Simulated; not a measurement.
# Hf4As4, r2SCAN: a self-consistent calculation at fixed positions

Program: an electronic-structure code (development build), plane waves with its own PAW datasets. The cell is a known structure type with other elements put in, at an estimated volume. It was generated, and needn't be a real material.

## Input

Lengths are in Å, energies in eV and positions fractional. Keys for the starting density, mixing and convergence are left out.

```yaml
crystal:
  lattice:
    - [6.316869, 0.0, 0.0]
    - [0.0, 5.726813, 0.0]
    - [0.0, 0.0, 3.70167]
  atoms:
    - { symbol: Hf, position: [0.2, 0.005, 0.25] }
    - { symbol: Hf, position: [0.8, 0.995, 0.75] }
    - { symbol: Hf, position: [0.7, 0.495, 0.75] }
    - { symbol: Hf, position: [0.3, 0.505, 0.25] }
    - { symbol: As, position: [0.57, 0.19, 0.25] }
    - { symbol: As, position: [0.43, 0.81, 0.75] }
    - { symbol: As, position: [0.07, 0.31, 0.75] }
    - { symbol: As, position: [0.93, 0.69, 0.25] }
kpoints:
  mp_grid: { grid: [3, 3, 5], shift: [0.5, 0.5, 0.5] }
magnetization:
  spin_polarized: false
scf:
  occupations: { method: fermi_dirac }
  lower_state_search: "off"
hamiltonian:
  pseudopotentials: { kind: paw }
  xc: r2scan
basis:
  ecutwfc: 500
```

## Result

- Free energy: -82395.1071 eV per cell, -10299.3884 eV per atom (its zero depends on the PAW datasets)
- Energy extrapolated to zero smearing: -82395.0321 eV per cell
- Valence electrons: 164
- k-points at the start of the run: 12
- Spin: not polarised

Electrons near each atom are the smooth valence density's integral over a sphere (radii in Å: Hf 1.40, As 1.40). The spheres may overlap, only waves up to 11 Å⁻¹ are summed, and the values aren't ionic charges.

| Atom | Electrons |
|---|---|
| Hf 1 | 24.46 |
| Hf 2 | 24.46 |
| Hf 3 | 24.46 |
| Hf 4 | 24.46 |
| As 5 | 14.77 |
| As 6 | 14.77 |
| As 7 | 14.77 |
| As 8 | 14.77 |

Long-wave Fourier components of the smooth valence density, as the integral over the cell of the density times exp(-iG·r), in electrons:

| h k l | d, Å | Re | Im |
|---|---|---|---|
| 1 1 0 | 4.243 | 9.74 | 0.00 |
| 1 -1 0 | 4.243 | 9.74 | 0.00 |
| 1 0 1 | 3.194 | -51.3 | 0.00 |
| 1 0 -1 | 3.194 | 51.3 | 0.00 |
| 2 0 0 | 3.158 | -31.7 | 0.00 |
| 0 2 0 | 2.863 | 38.4 | 0.00 |
| 1 1 1 | 2.789 | 31.8 | 0.00 |
| 1 1 -1 | 2.789 | -31.8 | 0.00 |
| 1 -1 1 | 2.789 | -31.8 | 0.00 |
| 1 -1 -1 | 2.789 | 31.8 | 0.00 |
| 2 1 0 | 2.766 | -28.6 | 0.00 |
| 2 -1 0 | 2.766 | 28.6 | 0.00 |
| 1 2 0 | 2.608 | 6.97 | 0.00 |
| 1 -2 0 | 2.608 | -6.97 | 0.00 |

This state isn't known to be the ground state.
